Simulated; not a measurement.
# In9Ni2K, a composed functional +U: a self-consistent calculation at fixed positions

Program: an electronic-structure code (development build), plane waves with its own PAW datasets. The cell is a crystal's, with a point defect. It was generated, and needn't be a real material.

## Input

Lengths are in Å, energies in eV and positions fractional. Keys for the starting density, mixing and convergence are left out.

```yaml
crystal:
  lattice:
    - [4.395075, 7.855671, -0.132361]
    - [-4.334683, 7.820804, -0.307447]
    - [0.084401, -0.122405, 4.281498]
  atoms:
    - { symbol: In, position: [0.997443, 0.995071, 0.99956] }
    - { symbol: Ni, position: [0.328129, 0.342854, 0.01058] }
    - { symbol: Ni, position: [0.666813, 0.666999, 0.000653] }
    - { symbol: K, position: [0.207241, 0.200804, 0.486999] }
    - { symbol: In, position: [0.794569, 0.410966, 0.498138] }
    - { symbol: In, position: [0.591089, 0.203334, 0.513063] }
    - { symbol: In, position: [0.791157, 0.789301, 0.511215] }
    - { symbol: In, position: [0.213159, 0.58292, 0.50914] }
    - { symbol: In, position: [0.406918, 0.794192, 0.495959] }
    - { symbol: In, position: [0.995698, 0.498433, 0.999675] }
    - { symbol: In, position: [0.50194, 0.497315, 0.012747] }
    - { symbol: In, position: [0.51087, 0.997016, 0.007853] }
kpoints:
  mp_grid: { grid: [3, 3, 4], shift: [0.0, 0.0, 0.5] }
magnetization:
  spin_polarized: false
scf:
  occupations: { method: fermi_dirac, width: 0.0112 }
  lower_state_search: "off"
hamiltonian:
  pseudopotentials: { kind: paw }
  xc: { exchange: r2scan, correlation: pbe }
  hubbard:
    projectors: all-electron-ortho-atomic
    sites: [{ species: Ni, l: d, u: 5.68, j: 0.71 }]
basis:
  ecutwfc: 500
```

## Result

- Free energy: -63730.0335 eV per cell, -5310.8361 eV per atom (its zero depends on the PAW datasets)
- Energy extrapolated to zero smearing: -63730.0328 eV per cell
- Valence electrons: 162
- k-points at the start of the run: 18
- Spin: not polarised

Electrons near each atom are the smooth valence density's integral over a sphere (radii in Å: In 1.40, Ni 1.38, K 1.40). The spheres may overlap, only waves up to 11 Å⁻¹ are summed, and the values aren't ionic charges.

| Atom | Electrons |
|---|---|
| In 1 | 11.19 |
| Ni 2 | 17.72 |
| Ni 3 | 17.76 |
| K 4 | 8.01 |
| In 5 | 11.40 |
| In 6 | 11.37 |
| In 7 | 11.40 |
| In 8 | 11.38 |
| In 9 | 11.39 |
| In 10 | 11.54 |
| In 11 | 11.51 |
| In 12 | 11.54 |

Eigenvalues of the Hubbard occupation matrices (for one spin):

- Ni 2 3d: 0.88 0.89 0.91 0.95 0.96
- Ni 3 3d: 0.90 0.90 0.92 0.92 0.93

Long-wave Fourier components of the smooth valence density, as its integral over the cell times exp(-iG·r), in electrons:

| h k l | d, Å | Re | Im |
|---|---|---|---|
| 1 1 0 | 7.829 | -20.6 | 2.40 |
| 1 0 0 | 7.652 | -25.4 | 4.53 |
| 0 1 0 | 7.590 | -26.3 | 4.23 |
| 2 1 0 | 4.498 | 24.4 | -4.67 |
| 1 2 0 | 4.460 | 24.9 | -2.90 |
| 1 -1 0 | 4.362 | 18.9 | 1.98 |
| 0 0 1 | 4.274 | 15.2 | -1.16 |
| 2 2 0 | 3.914 | -2.75 | -1.29 |
| 1 1 -1 | 3.844 | -11.1 | -0.67 |
| 0 1 -1 | 3.828 | -8.32 | -2.76 |
| 2 0 0 | 3.826 | -1.63 | 1.14 |
| 0 2 0 | 3.795 | 2.79 | 3.19 |
| 1 0 1 | 3.743 | -9.87 | -0.45 |
| 1 0 -1 | 3.720 | -6.30 | -3.20 |

This state isn't known to be the ground state.
